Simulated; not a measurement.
# TaC2, PBE +U: a self-consistent calculation at fixed positions

Program: an electronic-structure code (development build), plane waves with its own PAW datasets. The cell is a crystal's, with a point defect. It was generated, and needn't be a real material.

## Input

Lengths are in Å, energies in eV and positions fractional. Keys for the starting density, mixing and convergence are left out.

```yaml
crystal:
  lattice:
    - [-2.161074, 4.359446, 2.207213]
    - [2.191276, 0.01423, 2.208954]
    - [2.193616, 2.190049, 0.01189]
  atoms:
    - { symbol: Ta, position: [0.988022, 0.000801, 0.055337] }
    - { symbol: C, position: [0.256958, 0.807321, 0.4605] }
    - { symbol: C, position: [0.74728, 0.234265, 0.512825] }
kpoints:
  mp_grid: { grid: [4, 7, 7], shift: [0.5, 0.0, 0.0] }
magnetization:
  spin_polarized: false
scf:
  occupations: { method: fermi_dirac }
  lower_state_search: "off"
hamiltonian:
  pseudopotentials: { kind: paw }
  xc: pbe
  hubbard:
    projectors: all-electron-ortho-atomic
    sites: [{ species: Ta, l: d, u_eff: 6.56 }]
basis:
  ecutwfc: 420
```

## Result

- Free energy: -10421.3413 eV per cell, -3473.7804 eV per atom (its zero depends on the PAW datasets)
- Energy extrapolated to zero smearing: -10421.3043 eV per cell
- Valence electrons: 21
- k-points at the start of the run: 98
- Spin: not polarised

Electrons near each atom are the smooth valence density's integral over a sphere (radii in Å: Ta 1.40, C 1.06). The spheres may overlap, only waves up to 11 Å⁻¹ are summed, and the values aren't ionic charges.

| Atom | Electrons |
|---|---|
| Ta 1 | 11.58 |
| C 2 | 3.51 |
| C 3 | 3.66 |

Eigenvalues of the Hubbard occupation matrices (for one spin):

- Ta 1 5d: 0.26 0.26 0.30 0.46 0.49

Long-wave Fourier components of the smooth valence density, as its integral over the cell times exp(-iG·r), in electrons:

| h k l | d, Å | Re | Im |
|---|---|---|---|
| 1 0 0 | 5.042 | 9.54 | 0.76 |
| 0 1 0 | 2.651 | 6.44 | -0.18 |
| 0 1 1 | 2.648 | 4.86 | -1.88 |
| 1 0 1 | 2.634 | 4.69 | -1.61 |
| 1 1 1 | 2.544 | 1.36 | -1.24 |
| 0 0 1 | 2.526 | 1.27 | -2.10 |
| 1 -1 0 | 2.522 | 1.63 | 0.00 |
| 2 0 0 | 2.521 | 1.45 | 0.89 |
| 1 1 0 | 2.203 | 7.01 | -0.11 |
| 1 -1 -1 | 2.185 | 6.58 | 1.75 |
| 2 0 1 | 2.181 | 6.79 | -0.60 |
| 2 1 1 | 2.020 | 3.58 | -0.77 |
| 1 0 -1 | 2.008 | 3.46 | 1.39 |
| 2 -1 0 | 1.997 | 2.81 | 0.44 |

This state isn't known to be the ground state.
